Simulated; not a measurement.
# Si2CeCo2, PBE: a self-consistent calculation at fixed positions

Program: an electronic-structure code (development build), plane waves with its own PAW datasets. The cell matches entry 1540263 of the Crystallography Open Database, at 0.973 times its volume per atom.

## Input

Lengths are in Å, energies in eV and positions fractional. Keys for the starting density, mixing and convergence are left out.

```yaml
crystal:
  lattice:
    - [-1.96197803, 1.96197803, 4.84549119]
    - [1.96197803, -1.96197803, 4.84549119]
    - [1.96197803, 1.96197803, -4.84549119]
  atoms:
    - { symbol: Si, position: [0.377, 0.377, 0.0] }
    - { symbol: Si, position: [0.623, 0.623, 0.0] }
    - { symbol: Ce, position: [0.0, 0.0, 0.0], spin: 1.0 }
    - { symbol: Co, position: [0.75, 0.25, 0.5], spin: 3.0 }
    - { symbol: Co, position: [0.25, 0.75, 0.5], spin: 3.0 }
kpoints:
  mp_grid: { grid: [5, 5, 6], shift: [0.5, 0.5, 0.5] }
magnetization:
  spin_polarized: true
scf:
  occupations: { method: fermi_dirac, width: 0.0211 }
hamiltonian:
  pseudopotentials: { kind: paw }
  xc: pbe
basis:
  ecutwfc: 420
```

## Result

- Free energy: -18103.2552 eV per cell, -3620.6510 eV per atom (its zero depends on the PAW datasets)
- Energy extrapolated to zero smearing: -18103.2515 eV per cell
- Valence electrons: 54
- k-points at the start of the run: 45
- Spin: collinear, with every site's spin moment under 0.01 μB

Electrons near each atom are the smooth valence density's integral over a sphere (radii in Å: Si 1.40, Ce 1.40, Co 1.39). The spheres may overlap, only waves up to 11 Å⁻¹ are summed, and the values aren't ionic charges.

| Atom | Electrons |
|---|---|
| Si 1 | 3.86 |
| Si 2 | 3.86 |
| Ce 3 | 9.45 |
| Co 4 | 17.05 |
| Co 5 | 17.05 |

Long-wave Fourier components of the smooth valence density, as its integral over the cell times exp(-iG·r), in electrons:

| h k l | d, Å | Re | Im |
|---|---|---|---|
| 1 1 -1 | 4.846 | -21.8 | 0.00 |
| 1 0 -1 | 3.637 | 3.63 | 0.00 |
| 0 1 0 | 3.637 | 3.63 | 0.00 |
| 0 1 -1 | 3.637 | 3.63 | 0.00 |
| 1 0 0 | 3.637 | 3.63 | 0.00 |
| 0 0 1 | 2.775 | -18.7 | 0.00 |
| 1 -1 0 | 2.775 | -18.7 | 0.00 |
| 2 1 -2 | 2.494 | 3.81 | 0.00 |
| 1 2 -2 | 2.494 | 3.81 | 0.00 |
| 1 2 -1 | 2.494 | 3.81 | 0.00 |
| 2 1 -1 | 2.494 | 3.81 | 0.00 |
| 2 2 -2 | 2.423 | 23.9 | 0.00 |
| 2 0 -1 | 2.408 | 24.8 | 0.00 |
| 0 2 -1 | 2.408 | 24.8 | 0.00 |

This state isn't known to be the ground state. An open f shell has many self-consistent states, and a run often ends in a higher one.
